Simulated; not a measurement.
# TiO3Eu, PBE: a self-consistent calculation at fixed positions

Program: an electronic-structure code (development build), plane waves with its own PAW datasets. The cell is strained, with displaced atoms. It was generated, and needn't be a real material.

## Input

Lengths are in Å, energies in eV and positions fractional. Keys for the starting density, mixing and convergence are left out.

```yaml
crystal:
  lattice:
    - [4.087924, 0.013092, 0.006616]
    - [0.013092, 3.860671, -0.015941]
    - [0.006616, -0.015941, 4.126865]
  atoms:
    - { symbol: Ti, position: [0.511369, 0.48728, 0.491135] }
    - { symbol: O, position: [0.485863, 0.512835, 0.971634] }
    - { symbol: O, position: [0.988822, 0.471641, 0.500113] }
    - { symbol: O, position: [0.469302, 0.031762, 0.539219] }
    - { symbol: Eu, position: [0.990761, 0.993483, 0.005731] }
kpoints:
  mp_grid: { grid: [5, 5, 4], shift: [0.5, 0.0, 0.5] }
magnetization:
  spin_polarized: false
scf:
  occupations: { method: fermi_dirac }
  lower_state_search: "off"
hamiltonian:
  pseudopotentials: { kind: paw }
  xc: pbe
basis:
  ecutwfc: 420
```

## Result

- Free energy: -12969.3286 eV per cell, -2593.8657 eV per atom (its zero depends on the PAW datasets)
- Energy extrapolated to zero smearing: -12968.9374 eV per cell
- Valence electrons: 47
- k-points at the start of the run: 50
- Spin: not polarised

Electrons near each atom are the smooth valence density's integral over a sphere (radii in Å: Ti 1.40, O 0.95, Eu 1.40). The spheres may overlap, only waves up to 11 Å⁻¹ are summed, and the values aren't ionic charges.

| Atom | Electrons |
|---|---|
| Ti 1 | 11.89 |
| O 2 | 5.65 |
| O 3 | 5.67 |
| O 4 | 5.74 |
| Eu 5 | 14.63 |

Long-wave Fourier components of the smooth valence density, as the integral over the cell of the density times exp(-iG·r), in electrons:

| h k l | d, Å | Re | Im |
|---|---|---|---|
| 0 0 1 | 4.127 | -1.86 | 1.29 |
| 1 0 0 | 4.088 | -1.84 | 0.24 |
| 0 1 0 | 3.861 | -2.00 | -1.73 |
| 1 0 1 | 2.909 | 12.2 | -1.65 |
| 1 0 -1 | 2.900 | 11.5 | 1.96 |
| 0 1 -1 | 2.831 | 11.8 | 2.59 |
| 1 1 0 | 2.816 | 11.7 | -0.04 |
| 0 1 1 | 2.808 | 11.9 | 3.20 |
| 1 -1 0 | 2.797 | 11.8 | -1.36 |
| 1 1 -1 | 2.330 | 12.3 | 2.41 |
| 1 -1 1 | 2.324 | 12.4 | 1.83 |
| 1 1 1 | 2.322 | 12.3 | 0.75 |
| 1 -1 -1 | 2.307 | 11.9 | 3.34 |
| 0 0 2 | 2.063 | 20.1 | -0.31 |

This state isn't known to be the ground state. Spin polarisation was switched off, and a magnetic state may lie much lower.
